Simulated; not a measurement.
# WOBr4, BLYP: a self-consistent calculation at fixed positions

Program: an electronic-structure code (development build), plane waves with its own PAW datasets. The cell is a known structure type with other elements put in, then strained and with its atoms displaced. It was generated, and needn't be a real material.

## Input

Lengths are in Å, energies in eV and positions fractional. Keys for the starting density, mixing and convergence are left out.

```yaml
crystal:
  lattice:
    - [-0.082629, -0.070845, 4.156116]
    - [4.537431, -4.555773, 2.065551]
    - [4.286814, 4.222527, -2.240944]
  atoms:
    - { symbol: W, position: [0.013178, 0.002679, 0.999339] }
    - { symbol: O, position: [0.568525, 0.00364, 0.012736] }
    - { symbol: Br, position: [0.321943, 0.817594, 0.324706] }
    - { symbol: Br, position: [0.146903, 0.676722, 0.808121] }
    - { symbol: Br, position: [0.826698, 0.200326, 0.670138] }
    - { symbol: Br, position: [0.998476, 0.333226, 0.188263] }
kpoints:
  mp_grid: { grid: [5, 3, 3], shift: [0.5, 0.0, 0.0] }
magnetization:
  spin_polarized: false
scf:
  occupations: { method: fermi_dirac }
  lower_state_search: "off"
hamiltonian:
  pseudopotentials: { kind: paw }
  xc: blyp
basis:
  ecutwfc: 420
```

## Result

- Free energy: -22159.5765 eV per cell, -3693.2628 eV per atom (its zero depends on the PAW datasets)
- Energy extrapolated to zero smearing: -22159.5756 eV per cell
- Valence electrons: 48
- k-points at the start of the run: 23
- Spin: not polarised

Electrons near each atom are the smooth valence density's integral over a sphere (radii in Å: W 1.40, O 0.95, Br 1.40). The spheres may overlap, only waves up to 11 Å⁻¹ are summed, and the values aren't ionic charges.

| Atom | Electrons |
|---|---|
| W 1 | 12.75 |
| O 2 | 5.64 |
| Br 3 | 6.25 |
| Br 4 | 6.13 |
| Br 5 | 6.17 |
| Br 6 | 6.13 |

Long-wave Fourier components of the smooth valence density, as the integral over the cell of the density times exp(-iG·r), in electrons:

| h k l | d, Å | Re | Im |
|---|---|---|---|
| 0 1 0 | 6.434 | 16.1 | -0.42 |
| 0 0 1 | 5.956 | 15.9 | -0.43 |
| 0 1 1 | 4.400 | 11.8 | -0.71 |
| 0 1 -1 | 4.342 | 11.8 | 0.52 |
| 1 0 -1 | 3.817 | 9.81 | -1.98 |
| 1 1 -1 | 3.800 | 9.80 | -2.08 |
| 1 1 0 | 3.696 | 10.4 | -2.20 |
| 1 0 0 | 3.693 | 10.6 | -1.73 |
| 0 2 0 | 3.217 | 3.90 | 0.30 |
| 0 0 2 | 2.978 | 4.07 | -0.87 |
| 1 -1 -1 | 2.931 | 2.42 | 1.19 |
| 1 2 -1 | 2.909 | -4.99 | 5.89 |
| 1 0 -2 | 2.882 | -5.61 | 4.99 |
| 1 2 0 | 2.869 | 1.88 | 1.61 |

This state isn't known to be the ground state.
